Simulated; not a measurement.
# Si2Au2Yb2, r2SCAN: a self-consistent calculation at fixed positions

Program: an electronic-structure code (development build), plane waves with its own PAW datasets. The cell matches entry 8103429 of the Crystallography Open Database, at 1.011 times its volume per atom.

## Input

Lengths are in Å, energies in eV and positions fractional. Keys for the starting density, mixing and convergence are left out.

```yaml
crystal:
  lattice:
    - [-2.20650774, 3.52429017, 3.79979]
    - [2.20650774, -3.52429017, 3.79979]
    - [2.20650774, 3.52429017, -3.79979]
  atoms:
    - { symbol: Si, position: [0.656, 0.341, 0.315] }
    - { symbol: Si, position: [0.026, 0.341, 0.685] }
    - { symbol: Au, position: [0.2275, 0.0057, 0.2218] }
    - { symbol: Au, position: [0.7839, 0.0057, 0.7782] }
    - { symbol: Yb, position: [0.6371, 0.6371, 0.0] }
    - { symbol: Yb, position: [0.2077, 0.7077, 0.5] }
kpoints:
  mp_grid: { grid: [4, 5, 5], shift: [0.0, 0.0, 0.0] }
magnetization:
  spin_polarized: true
scf:
  occupations: { method: fermi_dirac }
hamiltonian:
  pseudopotentials: { kind: paw }
  xc: r2scan
basis:
  ecutwfc: 500
```

## Result

- Free energy: -55221.7692 eV per cell, -9203.6282 eV per atom (its zero depends on the PAW datasets)
- Energy extrapolated to zero smearing: -55221.6661 eV per cell
- Valence electrons: 94
- k-points at the start of the run: 51
- Spin: collinear, with every site's spin moment under 0.01 μB

Electrons near each atom are the smooth valence density's integral over a sphere (radii in Å: Si 1.40, Au 1.40, Yb 1.40). The spheres may overlap, only waves up to 11 Å⁻¹ are summed, and the values aren't ionic charges.

| Atom | Electrons |
|---|---|
| Si 1 | 3.43 |
| Si 2 | 3.43 |
| Au 3 | 18.05 |
| Au 4 | 18.05 |
| Yb 5 | 22.09 |
| Yb 6 | 22.06 |

Long-wave Fourier components of the smooth valence density, as its integral over the cell times exp(-iG·r), in electrons:

| h k l | d, Å | Re | Im |
|---|---|---|---|
| 0 1 -1 | 5.168 | -1.25 | -2.65 |
| 1 0 0 | 5.168 | -1.25 | -2.65 |
| 0 1 0 | 3.816 | 9.00 | 27.9 |
| 1 0 -1 | 3.816 | 9.00 | 27.9 |
| 1 1 -1 | 3.800 | 7.52 | -26.4 |
| 0 0 1 | 3.740 | 3.40 | 0.00 |
| 1 -1 0 | 3.740 | 3.40 | 0.00 |
| 1 -1 1 | 3.524 | 8.70 | 0.00 |
| 0 2 -1 | 2.666 | 14.7 | -8.12 |
| 1 1 0 | 2.666 | 14.7 | -8.12 |
| 1 1 -2 | 2.666 | 14.7 | -8.12 |
| 2 0 -1 | 2.666 | 14.7 | -8.12 |
| 0 1 -2 | 2.589 | -32.1 | 27.1 |
| 1 0 1 | 2.589 | -32.1 | 27.1 |

This state isn't known to be the ground state.
